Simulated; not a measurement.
# GdSi2Os2, PBE: a self-consistent calculation at fixed positions

Program: an electronic-structure code (development build), plane waves with its own PAW datasets. The cell is a known structure type with other elements put in, then strained and with its atoms displaced. It was generated, and needn't be a real material.

## Input

Lengths are in Å, energies in eV and positions fractional. Keys for the starting density, mixing and convergence are left out.

```yaml
crystal:
  lattice:
    - [0.083015, 4.203288, 0.012427]
    - [4.178645, 0.083015, -0.007958]
    - [2.140283, 2.12839, -5.084938]
  atoms:
    - { symbol: Gd, position: [0.054588, 0.047243, 0.949166] }
    - { symbol: Si, position: [0.448929, 0.437261, 0.245881] }
    - { symbol: Si, position: [0.594809, 0.66538, 0.72727] }
    - { symbol: Os, position: [0.774564, 0.316656, 0.485345] }
    - { symbol: Os, position: [0.291228, 0.756994, 0.503775] }
kpoints:
  mp_grid: { grid: [5, 5, 4], shift: [0.5, 0.5, 0.5] }
magnetization:
  spin_polarized: false
scf:
  occupations: { method: fermi_dirac }
  lower_state_search: "off"
hamiltonian:
  pseudopotentials: { kind: paw }
  xc: pbe
basis:
  ecutwfc: 420
```

## Result

- Free energy: -33367.3345 eV per cell, -6673.4669 eV per atom (its zero depends on the PAW datasets)
- Energy extrapolated to zero smearing: -33366.8970 eV per cell
- Valence electrons: 58
- k-points at the start of the run: 50
- Spin: not polarised

Electrons near each atom are the smooth valence density's integral over a sphere (radii in Å: Gd 1.40, Si 1.40, Os 1.40). The spheres may overlap, only waves up to 11 Å⁻¹ are summed, and the values aren't ionic charges.

| Atom | Electrons |
|---|---|
| Gd 1 | 15.84 |
| Si 2 | 3.99 |
| Si 3 | 4.34 |
| Os 4 | 15.09 |
| Os 5 | 15.21 |

Long-wave Fourier components of the smooth valence density, as its integral over the cell times exp(-iG·r), in electrons:

| h k l | d, Å | Re | Im |
|---|---|---|---|
| 0 0 1 | 5.087 | -12.6 | 3.67 |
| 1 0 0 | 3.891 | 7.38 | -3.58 |
| 1 0 1 | 3.875 | 13.8 | -0.67 |
| 0 1 1 | 3.869 | 13.3 | 0.25 |
| 0 1 0 | 3.858 | 5.28 | -1.81 |
| 1 1 1 | 3.022 | -4.96 | 3.15 |
| 1 -1 0 | 2.905 | -5.01 | -0.50 |
| 1 0 -1 | 2.647 | 8.04 | -5.87 |
| 0 1 2 | 2.638 | 8.83 | 3.15 |
| 1 0 2 | 2.631 | 7.55 | 3.14 |
| 0 1 -1 | 2.628 | 12.2 | -6.76 |
| 1 1 0 | 2.600 | 21.7 | -12.2 |
| 1 1 2 | 2.597 | 22.7 | -5.36 |
| 0 0 2 | 2.543 | 20.6 | 6.11 |

This state isn't known to be the ground state.
